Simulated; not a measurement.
# CaCu2Ge2, a composed functional: a self-consistent calculation at fixed positions

Program: an electronic-structure code (development build), plane waves with its own PAW datasets. The cell is a known structure type with other elements put in, at an estimated volume. It was generated, and needn't be a real material.

## Input

Lengths are in Å, energies in eV and positions fractional. Keys for the starting density, mixing and convergence are left out.

```yaml
crystal:
  lattice:
    - [0.0, 4.266259, 0.0]
    - [4.266259, 0.0, 0.0]
    - [2.13313, 2.13313, -4.92594]
  atoms:
    - { symbol: Ca, position: [0.0, 0.0, 0.0] }
    - { symbol: Cu, position: [0.75, 0.25, 0.5] }
    - { symbol: Cu, position: [0.25, 0.75, 0.5] }
    - { symbol: Ge, position: [0.379, 0.379, 0.242] }
    - { symbol: Ge, position: [0.621, 0.621, 0.758] }
kpoints:
  mp_grid: { grid: [5, 5, 4], shift: [0.0, 0.0, 0.5] }
magnetization:
  spin_polarized: false
scf:
  occupations: { method: fermi_dirac }
  lower_state_search: "off"
hamiltonian:
  pseudopotentials: { kind: paw }
  xc: { exchange: r2scan, correlation: pbe }
basis:
  ecutwfc: 500
```

## Result

- Free energy: -23689.5050 eV per cell, -4737.9010 eV per atom (its zero depends on the PAW datasets)
- Energy extrapolated to zero smearing: -23689.4768 eV per cell
- Valence electrons: 76
- k-points at the start of the run: 30
- Spin: not polarised

Electrons near each atom are the smooth valence density's integral over a sphere (radii in Å: Ca 1.40, Cu 1.40, Ge 1.40). The spheres may overlap, only waves up to 11 Å⁻¹ are summed, and the values aren't ionic charges.

| Atom | Electrons |
|---|---|
| Ca 1 | 8.39 |
| Cu 2 | 18.65 |
| Cu 3 | 18.65 |
| Ge 4 | 13.21 |
| Ge 5 | 13.21 |

Long-wave Fourier components of the smooth valence density, as its integral over the cell times exp(-iG·r), in electrons:

| h k l | d, Å | Re | Im |
|---|---|---|---|
| 0 0 1 | 4.926 | -25.3 | 0.00 |
| 0 1 0 | 3.915 | -9.28 | 0.00 |
| 0 1 1 | 3.915 | -9.29 | 0.00 |
| 1 0 0 | 3.915 | -9.28 | 0.00 |
| 1 0 1 | 3.915 | -9.29 | 0.00 |
| 1 1 1 | 3.017 | -4.26 | 0.00 |
| 1 -1 0 | 3.017 | -4.25 | 0.00 |
| 0 1 2 | 2.602 | 16.5 | 0.00 |
| 0 1 -1 | 2.602 | 16.5 | 0.00 |
| 1 0 2 | 2.602 | 16.5 | 0.00 |
| 1 0 -1 | 2.602 | 16.5 | 0.00 |
| 1 1 0 | 2.573 | 32.7 | 0.00 |
| 1 1 2 | 2.573 | 32.7 | 0.00 |
| 1 -1 1 | 2.573 | 32.7 | 0.00 |

This state isn't known to be the ground state.
